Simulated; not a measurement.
# PdTi, PBE with spin-orbit coupling: a self-consistent calculation at fixed positions

Program: an electronic-structure code (development build), plane waves with its own PAW datasets. The cell is a known structure type with other elements put in, at an estimated volume. It was generated, and needn't be a real material.

## Input

Lengths are in Å, energies in eV and positions fractional. Keys for the starting density, mixing and convergence are left out.

```yaml
crystal:
  lattice:
    - [3.07658, 0.0, 0.0]
    - [0.0, 3.07658, 0.0]
    - [0.0, 0.0, 3.07658]
  atoms:
    - { symbol: Pd, position: [0.5, 0.5, 0.5] }
    - { symbol: Ti, position: [0.0, 0.0, 0.0] }
kpoints:
  mp_grid: { grid: [6, 6, 6], shift: [0.5, 0.5, 0.5] }
magnetization:
  noncollinear: true
  spin_orbit: true
scf:
  occupations: { method: cold, width: 0.0676 }
hamiltonian:
  pseudopotentials: { kind: paw_fr }
  xc: pbe
basis:
  ecutwfc: 420
```

## Result

- Free energy: -9475.4380 eV per cell, -4737.7190 eV per atom (its zero depends on the PAW datasets)
- Energy extrapolated to zero smearing: -9475.4377 eV per cell
- Valence electrons: 30
- k-points at the start of the run: 10
- Spin: spinor wavefunctions, with every site's spin moment under 0.01 μB

Electrons near each atom are the smooth valence density's integral over a sphere (radii in Å: Pd 1.40, Ti 1.40). The spheres may overlap, only waves up to 11 Å⁻¹ are summed, and the values aren't ionic charges.

| Atom | Electrons |
|---|---|
| Pd 1 | 17.61 |
| Ti 2 | 11.10 |

Long-wave Fourier components of the smooth valence density, as its integral over the cell times exp(-iG·r), in electrons:

| h k l | d, Å | Re | Im |
|---|---|---|---|
| 0 0 1 | 3.077 | -4.45 | 0.00 |
| 0 1 0 | 3.077 | -4.45 | 0.00 |
| 1 0 0 | 3.077 | -4.45 | 0.00 |
| 0 1 1 | 2.175 | 13.6 | 0.00 |
| 0 1 -1 | 2.175 | 13.6 | 0.00 |
| 1 0 1 | 2.175 | 13.6 | 0.00 |
| 1 0 -1 | 2.175 | 13.6 | 0.00 |
| 1 1 0 | 2.175 | 13.6 | 0.00 |
| 1 -1 0 | 2.175 | 13.6 | 0.00 |
| 1 1 1 | 1.776 | -1.90 | 0.00 |
| 1 1 -1 | 1.776 | -1.90 | 0.00 |
| 1 -1 1 | 1.776 | -1.90 | 0.00 |
| 1 -1 -1 | 1.776 | -1.90 | 0.00 |
| 0 0 2 | 1.538 | 7.63 | 0.00 |

This state isn't known to be the ground state.
